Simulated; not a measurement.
# YMnFe2O5, a composed functional: a self-consistent calculation at fixed positions

Program: an electronic-structure code (development build), plane waves with its own PAW datasets. The cell is a known structure type with other elements put in, at an estimated volume. It was generated, and needn't be a real material.

## Input

Lengths are in Å, energies in eV and positions fractional. Keys for the starting density, mixing and convergence are left out.

```yaml
crystal:
  lattice:
    - [3.631375, 0.0, 0.0]
    - [0.0, 3.617853, 0.0]
    - [0.0, 0.0, 6.98994]
  atoms:
    - { symbol: "Y", position: [0.0, 0.0, 0.5] }
    - { symbol: Mn, position: [0.0, 0.0, 0.0] }
    - { symbol: Fe, position: [0.5, 0.5, 0.26414] }
    - { symbol: Fe, position: [0.5, 0.5, 0.73586] }
    - { symbol: O, position: [0.5, 0.5, 0.0] }
    - { symbol: O, position: [0.5, 0.0, 0.314] }
    - { symbol: O, position: [0.5, 0.0, 0.686] }
    - { symbol: O, position: [0.0, 0.5, 0.3125] }
    - { symbol: O, position: [0.0, 0.5, 0.6875] }
kpoints:
  mp_grid: { grid: [3, 3, 2], shift: [0, 0, 0] }
magnetization:
  spin_polarized: false
scf:
  occupations: { method: fermi_dirac }
hamiltonian:
  pseudopotentials: { kind: paw }
  xc: { exchange: pbesol, correlation: pbesol, exx: { coeff: 0.259 } }
basis:
  ecutwfc: 420
```

## Result

The hybrid ran on the mesh above. Its free energy and density were then corrected to a 5×5×3 mesh, by adding the change that a PBEsol run showed between the two meshes.

- Free energy: -19411.2732 eV per cell, -2156.8081 eV per atom (its zero depends on the PAW datasets)
- Valence electrons: 88
- k-points at the start of the run: 8
- Spin: not polarised

Electrons near each atom are the smooth valence density's integral over a sphere (radii in Å: Y 1.40, Mn 1.40, Fe 1.40, O 0.95). The spheres may overlap, only waves up to 11 Å⁻¹ are summed, and the values aren't ionic charges.

| Atom | Electrons |
|---|---|
| Y 1 | 9.45 |
| Mn 2 | 13.61 |
| Fe 3 | 17.37 |
| Fe 4 | 17.37 |
| O 5 | 5.67 |
| O 6 | 5.86 |
| O 7 | 5.86 |
| O 8 | 5.87 |
| O 9 | 5.87 |

Long-wave Fourier components of the smooth valence density, as its integral over the cell times exp(-iG·r), in electrons:

| h k l | d, Å | Re | Im |
|---|---|---|---|
| 0 0 1 | 6.990 | -1.34 | 0.00 |
| 1 0 0 | 3.631 | -11.9 | 0.00 |
| 0 1 0 | 3.618 | -12.0 | 0.00 |
| 0 0 2 | 3.495 | -15.8 | 0.00 |
| 1 0 1 | 3.223 | 2.35 | 0.00 |
| 1 0 -1 | 3.223 | 2.35 | 0.00 |
| 0 1 1 | 3.213 | 2.18 | 0.00 |
| 0 1 -1 | 3.213 | 2.18 | 0.00 |
| 1 1 0 | 2.563 | 21.9 | 0.00 |
| 1 -1 0 | 2.563 | 21.9 | 0.00 |
| 1 0 2 | 2.518 | 29.7 | 0.00 |
| 1 0 -2 | 2.518 | 29.7 | 0.00 |
| 0 1 2 | 2.514 | 29.9 | 0.00 |
| 0 1 -2 | 2.514 | 29.9 | 0.00 |

This state isn't known to be the ground state.
